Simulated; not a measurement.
# Si3Sc6, PBE: a self-consistent calculation at fixed positions

Program: an electronic-structure code (development build), plane waves with its own PAW datasets. The cell is a known structure type with other elements put in, then strained and with its atoms displaced. It was generated, and needn't be a real material.

## Input

Lengths are in Å, energies in eV and positions fractional. Keys for the starting density, mixing and convergence are left out.

```yaml
crystal:
  lattice:
    - [3.712498, 6.380769, -0.046102]
    - [-3.683553, 6.364058, -0.006178]
    - [-0.019592, -0.014812, 3.5958]
  atoms:
    - { symbol: Si, position: [0.30335, 0.352966, 0.490583] }
    - { symbol: Si, position: [0.674028, 0.676999, 0.406203] }
    - { symbol: Sc, position: [0.589562, 0.412946, 0.971939] }
    - { symbol: Sc, position: [0.427763, 0.978675, 0.010628] }
    - { symbol: Sc, position: [0.007902, 0.588025, 0.98038] }
    - { symbol: Sc, position: [0.191516, 0.767052, 0.488006] }
    - { symbol: Sc, position: [0.707677, 0.026828, 0.501823] }
    - { symbol: Sc, position: [0.021609, 0.230053, 0.455414] }
    - { symbol: Si, position: [0.002051, 0.025567, 0.985386] }
kpoints:
  mp_grid: { grid: [3, 3, 5], shift: [0.0, 0.0, 0.0] }
magnetization:
  spin_polarized: false
scf:
  occupations: { method: fermi_dirac }
  lower_state_search: "off"
hamiltonian:
  pseudopotentials: { kind: paw }
  xc: pbe
basis:
  ecutwfc: 420
```

## Result

- Free energy: -14725.6096 eV per cell, -1636.1788 eV per atom (its zero depends on the PAW datasets)
- Energy extrapolated to zero smearing: -14725.4134 eV per cell
- Valence electrons: 78
- k-points at the start of the run: 23
- Spin: not polarised

Electrons near each atom are the smooth valence density's integral over a sphere (radii in Å: Si 1.40, Sc 1.40). The spheres may overlap, only waves up to 11 Å⁻¹ are summed, and the values aren't ionic charges.

| Atom | Electrons |
|---|---|
| Si 1 | 3.45 |
| Si 2 | 3.40 |
| Sc 3 | 9.50 |
| Sc 4 | 9.67 |
| Sc 5 | 9.68 |
| Sc 6 | 9.84 |
| Sc 7 | 9.73 |
| Sc 8 | 9.94 |
| Si 9 | 3.85 |

Long-wave Fourier components of the smooth valence density, as its integral over the cell times exp(-iG·r), in electrons:

| h k l | d, Å | Re | Im |
|---|---|---|---|
| 1 0 0 | 6.409 | 3.99 | -0.80 |
| 0 1 0 | 6.384 | 4.67 | -0.47 |
| 1 1 0 | 6.372 | 1.44 | 1.92 |
| 1 -1 0 | 3.698 | -12.7 | -1.11 |
| 2 1 0 | 3.691 | -6.58 | -1.30 |
| 1 2 0 | 3.677 | -11.6 | -2.65 |
| 0 0 1 | 3.596 | -1.33 | -1.79 |
| 2 0 0 | 3.204 | 8.96 | -11.5 |
| 0 2 0 | 3.192 | 5.89 | -0.95 |
| 2 2 0 | 3.186 | 4.59 | 1.47 |
| 1 0 -1 | 3.154 | -8.70 | 2.38 |
| 1 1 -1 | 3.143 | -4.44 | -3.34 |
| 0 1 1 | 3.140 | -10.5 | -0.15 |
| 0 1 -1 | 3.126 | -9.68 | 3.53 |

This state isn't known to be the ground state.
